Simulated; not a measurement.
# GdPd2K2O6, a composed functional: a self-consistent calculation at fixed positions

Program: an electronic-structure code (development build), plane waves with its own PAW datasets. The cell is a crystal's, with a point defect. It was generated, and needn't be a real material.

## Input

Lengths are in Å, energies in eV and positions fractional. Keys for the starting density, mixing and convergence are left out.

```yaml
crystal:
  lattice:
    - [0.034443, 3.988275, 0.024723]
    - [6.601486, -1.93678, -0.069401]
    - [1.916383, -0.028766, -7.163667]
  atoms:
    - { symbol: Gd, position: [0.427988, 0.702996, 0.064483] }
    - { symbol: Pd, position: [0.031045, 0.002191, 0.245389] }
    - { symbol: Pd, position: [0.998188, 0.989036, 0.793965] }
    - { symbol: K, position: [0.32346, 0.707527, 0.59999] }
    - { symbol: K, position: [0.641025, 0.308795, 0.439518] }
    - { symbol: O, position: [0.840333, 0.677804, 0.873025] }
    - { symbol: O, position: [0.179255, 0.366087, 0.139431] }
    - { symbol: O, position: [0.446904, 0.97644, 0.809746] }
    - { symbol: O, position: [0.518524, 0.009243, 0.189444] }
    - { symbol: O, position: [0.198301, 0.293487, 0.705144] }
    - { symbol: O, position: [0.822949, 0.727305, 0.275863] }
kpoints:
  mp_grid: { grid: [5, 3, 3], shift: [0.0, 0.5, 0.0] }
magnetization:
  spin_polarized: false
scf:
  occupations: { method: fermi_dirac }
  lower_state_search: standard
hamiltonian:
  pseudopotentials: { kind: paw }
  xc: { exchange: r2scan, correlation: pbe }
basis:
  ecutwfc: 500
```

## Result

- Free energy: -29800.2268 eV per cell, -2709.1115 eV per atom (its zero depends on the PAW datasets)
- Energy extrapolated to zero smearing: -29800.0057 eV per cell
- Valence electrons: 108
- k-points at the start of the run: 23
- Spin: not polarised

Electrons near each atom are the smooth valence density's integral over a sphere (radii in Å: Gd 1.40, Pd 1.40, K 1.40, O 0.95). The spheres may overlap, only waves up to 11 Å⁻¹ are summed, and the values aren't ionic charges.

| Atom | Electrons |
|---|---|
| Gd 1 | 15.89 |
| Pd 2 | 17.63 |
| Pd 3 | 17.79 |
| K 4 | 7.87 |
| K 5 | 7.87 |
| O 6 | 5.63 |
| O 7 | 5.50 |
| O 8 | 5.74 |
| O 9 | 5.61 |
| O 10 | 5.49 |
| O 11 | 5.75 |

Long-wave Fourier components of the smooth valence density, as its integral over the cell times exp(-iG·r), in electrons:

| h k l | d, Å | Re | Im |
|---|---|---|---|
| 0 0 1 | 7.146 | 15.5 | -5.58 |
| 0 1 0 | 6.378 | 25.4 | 17.2 |
| 0 1 1 | 5.551 | 5.63 | 16.7 |
| 0 1 -1 | 4.231 | 4.10 | 12.7 |
| 1 0 0 | 3.828 | 7.83 | -10.1 |
| 1 -1 0 | 3.784 | 20.0 | 7.38 |
| 0 0 2 | 3.573 | -26.6 | -5.05 |
| 0 1 2 | 3.547 | -28.8 | 14.6 |
| 1 -1 -1 | 3.478 | 4.71 | 12.0 |
| 1 0 1 | 3.474 | 2.85 | -0.83 |
| 1 0 -1 | 3.283 | -5.83 | -7.57 |
| 0 2 1 | 3.253 | 4.87 | -5.58 |
| 1 -1 1 | 3.225 | 6.50 | 9.97 |
| 0 2 0 | 3.189 | 3.40 | -0.77 |

This state isn't known to be the ground state.
